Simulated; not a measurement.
# S2Cr2O8, PBE +U: a self-consistent calculation at fixed positions

Program: an electronic-structure code (development build), plane waves with its own PAW datasets. The cell is a known structure type with other elements put in, at an estimated volume. It was generated, and needn't be a real material.

## Input

Lengths are in Å, energies in eV and positions fractional. Keys for the starting density, mixing and convergence are left out.

```yaml
crystal:
  lattice:
    - [4.63940651, 4.63940651, 0.0]
    - [6.95911027, 2.31970376, -3.56479962]
    - [2.31970376, 6.95911027, -3.56479962]
  symmetry: { detect: false, time_reversal: true }
  atoms:
    - { symbol: S, position: [0.0, 0.0, 0.0] }
    - { symbol: S, position: [0.5, 0.5, 0.5] }
    - { symbol: Cr, position: [0.25, 0.0, 0.5], spin: 3.0 }
    - { symbol: Cr, position: [0.75, 0.5, 0.0], spin: 3.0 }
    - { symbol: O, position: [0.313, 0.689, 0.051] }
    - { symbol: O, position: [0.813, 0.189, 0.551] }
    - { symbol: O, position: [0.421, 0.683, 0.577] }
    - { symbol: O, position: [0.921, 0.183, 0.077] }
    - { symbol: O, position: [0.207, 0.051, 0.689] }
    - { symbol: O, position: [0.707, 0.551, 0.189] }
    - { symbol: O, position: [0.059, 0.577, 0.683] }
    - { symbol: O, position: [0.559, 0.077, 0.183] }
kpoints:
  mp_grid: { grid: [6, 4, 4], shift: [0.0, 0.5, 0.5] }
magnetization:
  spin_polarized: true
scf:
  occupations: { method: fermi_dirac }
  lower_state_search: standard
hamiltonian:
  pseudopotentials: { kind: paw }
  xc: pbe
  hubbard:
    projectors: all-electron-ortho-atomic
    sites: [{ species: Cr, l: d, u_eff: 1.3 }, { species: O, l: p, u_eff: 0.0 }]
    v: [{ species: [Cr, O], l: [d, p], v: 0.61, r_cut: 1.938 }]
basis:
  ecutwfc: 420
```

## Result

- Free energy: -13080.3073 eV per cell, -1090.0256 eV per atom (its zero depends on the PAW datasets)
- Energy extrapolated to zero smearing: -13080.2328 eV per cell
- Valence electrons: 88
- k-points at the start of the run: 48
- Spin: collinear
- Total spin moment of the cell: about 0.0 μB

Electrons near each atom are the smooth valence density's integral over a sphere (radii in Å: S 1.32, Cr 1.40, O 0.95). The spheres may overlap, only waves up to 11 Å⁻¹ are summed, and the values aren't ionic charges. The spin moments are the program's own, from other spheres that don't overlap.

| Atom | Electrons | Spin moment, μB |
|---|---|---|
| S 1 | 9.00 | 0.00 |
| S 2 | 9.00 | 0.00 |
| Cr 3 | 17.60 | 1.59 |
| Cr 4 | 17.60 | -1.59 |
| O 5 | 6.07 | 0.00 |
| O 6 | 6.07 | 0.00 |
| O 7 | 6.07 | -0.02 |
| O 8 | 6.07 | 0.02 |
| O 9 | 6.07 | 0.00 |
| O 10 | 6.07 | 0.00 |
| O 11 | 6.07 | 0.02 |
| O 12 | 6.07 | -0.02 |

Long-wave Fourier components of the smooth valence density, as its integral over the cell times exp(-iG·r), in electrons:

| h k l | d, Å | Re | Im |
|---|---|---|---|
| 1 1 2 | 3.889 | 17.5 | -30.1 |
| 1 2 1 | 3.889 | 17.5 | 30.2 |
| 1 1 0 | 3.889 | 17.5 | -30.2 |
| 1 0 1 | 3.889 | 17.5 | 30.1 |
| 0 1 1 | 3.565 | -17.2 | -0.02 |
| 0 1 -1 | 3.281 | -11.9 | 0.00 |
| 2 2 2 | 3.281 | -11.9 | 0.00 |
| 2 3 3 | 2.414 | 18.9 | 21.7 |
| 0 0 2 | 2.414 | 18.9 | -21.7 |
| 0 2 0 | 2.414 | 18.9 | -21.7 |
| 2 1 1 | 2.414 | 18.9 | -21.7 |
| 2 3 1 | 2.320 | 3.55 | 0.00 |
| 2 1 3 | 2.320 | 3.53 | 0.00 |
| 1 2 3 | 2.115 | -6.12 | 9.28 |

This state isn't known to be the ground state.
